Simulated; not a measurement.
# Ag3Bi3S6, PBE with spin-orbit coupling: a self-consistent calculation at fixed positions

Program: an electronic-structure code (development build), plane waves with its own PAW datasets. The cell is strained, with displaced atoms. It was generated, and needn't be a real material. It carries a charge of -1 e.

## Input

Lengths are in Å, energies in eV and positions fractional. Keys for the starting density, mixing and convergence are left out.

```yaml
crystal:
  lattice:
    - [2.033188, 3.553882, -0.000785]
    - [-2.001719, 3.535713, -0.011432]
    - [0.049857, -0.033032, 19.106942]
  atoms:
    - { symbol: Ag, position: [0.915921, 0.069378, 0.995953] }
    - { symbol: Ag, position: [0.341417, 0.323524, 0.696927] }
    - { symbol: Ag, position: [0.658167, 0.705885, 0.312031] }
    - { symbol: Bi, position: [0.991343, 0.973498, 0.496757] }
    - { symbol: Bi, position: [0.278761, 0.396337, 0.159261] }
    - { symbol: Bi, position: [0.663387, 0.682535, 0.839674] }
    - { symbol: S, position: [0.949443, 0.983704, 0.25908] }
    - { symbol: S, position: [0.000963, 0.01913, 0.745862] }
    - { symbol: S, position: [0.259566, 0.348296, 0.92612] }
    - { symbol: S, position: [0.642757, 0.6934, 0.072479] }
    - { symbol: S, position: [0.352034, 0.305357, 0.389962] }
    - { symbol: S, position: [0.631285, 0.678481, 0.621573] }
kpoints:
  mp_grid: { grid: [5, 5, 1], shift: [0.0, 0.5, 0.5] }
magnetization:
  noncollinear: true
  spin_orbit: true
scf:
  occupations: { method: fermi_dirac }
hamiltonian:
  pseudopotentials: { kind: paw_fr }
  xc: pbe
total_charge: -1
basis:
  ecutwfc: 420
```

## Result

- Free energy: -65496.3093 eV per cell, -5458.0258 eV per atom (its zero depends on the PAW datasets)
- Energy extrapolated to zero smearing: -65496.2232 eV per cell
- Valence electrons: 139
- k-points at the start of the run: 13
- Spin: spinor wavefunctions, with every site's spin moment under 0.01 μB

Electrons near each atom are the smooth valence density's integral over a sphere (radii in Å: Ag 1.40, Bi 1.40, S 1.32). The spheres may overlap, only waves up to 11 Å⁻¹ are summed, and the values aren't ionic charges.

| Atom | Electrons |
|---|---|
| Ag 1 | 18.02 |
| Ag 2 | 18.11 |
| Ag 3 | 18.16 |
| Bi 4 | 12.64 |
| Bi 5 | 12.74 |
| Bi 6 | 12.76 |
| S 7 | 5.39 |
| S 8 | 5.34 |
| S 9 | 5.33 |
| S 10 | 5.28 |
| S 11 | 5.18 |
| S 12 | 5.14 |

Long-wave Fourier components of the smooth valence density, as the integral over the cell of the density times exp(-iG·r), in electrons:

| h k l | d, Å | Re | Im |
|---|---|---|---|
| 0 0 1 | 19.107 | 7.82 | 0.98 |
| 0 0 2 | 9.553 | -9.95 | 3.22 |
| 0 0 3 | 6.369 | 18.6 | -2.88 |
| 0 0 4 | 4.777 | 14.3 | 2.53 |
| 0 0 5 | 3.821 | -17.2 | 3.73 |
| 1 1 0 | 3.545 | -3.84 | 5.26 |
| 1 0 0 | 3.520 | -0.43 | 6.40 |
| 0 1 0 | 3.493 | 1.56 | -0.48 |
| 1 1 -1 | 3.487 | 8.46 | -2.16 |
| 1 1 1 | 3.483 | -0.39 | 0.30 |
| 1 0 1 | 3.464 | 13.6 | 2.91 |
| 1 0 -1 | 3.460 | -2.10 | 6.72 |
| 0 1 -1 | 3.440 | -11.7 | -6.36 |
| 0 1 1 | 3.432 | 12.1 | -6.22 |

This state isn't known to be the ground state.
